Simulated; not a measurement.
# ThGe, a composed functional: a self-consistent calculation at fixed positions

Program: an electronic-structure code (development build), plane waves with its own PAW datasets. The cell is a known structure type with other elements put in, at an estimated volume. It was generated, and needn't be a real material.

## Input

Lengths are in Å, energies in eV and positions fractional. Keys for the starting density, mixing and convergence are left out.

```yaml
crystal:
  lattice:
    - [0.0, 3.022735, 3.022735]
    - [3.022735, 0.0, 3.022735]
    - [3.022735, 3.022735, 0.0]
  atoms:
    - { symbol: Th, position: [0.0, 0.0, 0.0] }
    - { symbol: Ge, position: [0.5, 0.5, 0.5] }
kpoints:
  mp_grid: { grid: [5, 5, 5], shift: [0.0, 0.0, 0.0] }
magnetization:
  spin_polarized: false
scf:
  occupations: { method: fermi_dirac }
  lower_state_search: "off"
hamiltonian:
  pseudopotentials: { kind: paw }
  xc: { exchange: { b88: 0.62, slater: 0.38 }, correlation: vwn5 }
basis:
  ecutwfc: 420
```

## Result

- Free energy: -17489.8477 eV per cell, -8744.9239 eV per atom (its zero depends on the PAW datasets)
- Energy extrapolated to zero smearing: -17489.8290 eV per cell
- Valence electrons: 26
- k-points at the start of the run: 10
- Spin: not polarised

Electrons near each atom are the smooth valence density's integral over a sphere (radii in Å: Th 1.40, Ge 1.40). The spheres may overlap, only waves up to 11 Å⁻¹ are summed, and the values aren't ionic charges.

| Atom | Electrons |
|---|---|
| Th 1 | 8.51 |
| Ge 2 | 13.22 |

Long-wave Fourier components of the smooth valence density, as its integral over the cell times exp(-iG·r), in electrons:

| h k l | d, Å | Re | Im |
|---|---|---|---|
| 0 0 1 | 3.490 | -5.63 | 0.00 |
| 0 1 0 | 3.490 | -5.63 | 0.00 |
| 1 0 0 | 3.490 | -5.63 | 0.00 |
| 1 1 1 | 3.490 | -5.63 | 0.00 |
| 0 1 1 | 3.023 | 13.6 | 0.00 |
| 1 0 1 | 3.023 | 13.6 | 0.00 |
| 1 1 0 | 3.023 | 13.6 | 0.00 |
| 0 1 -1 | 2.137 | 9.10 | 0.00 |
| 1 0 -1 | 2.137 | 9.10 | 0.00 |
| 1 1 2 | 2.137 | 9.10 | 0.00 |
| 1 2 1 | 2.137 | 9.10 | 0.00 |
| 1 -1 0 | 2.137 | 9.10 | 0.00 |
| 2 1 1 | 2.137 | 9.10 | 0.00 |
| 0 1 2 | 1.823 | -6.08 | 0.00 |

This state isn't known to be the ground state.
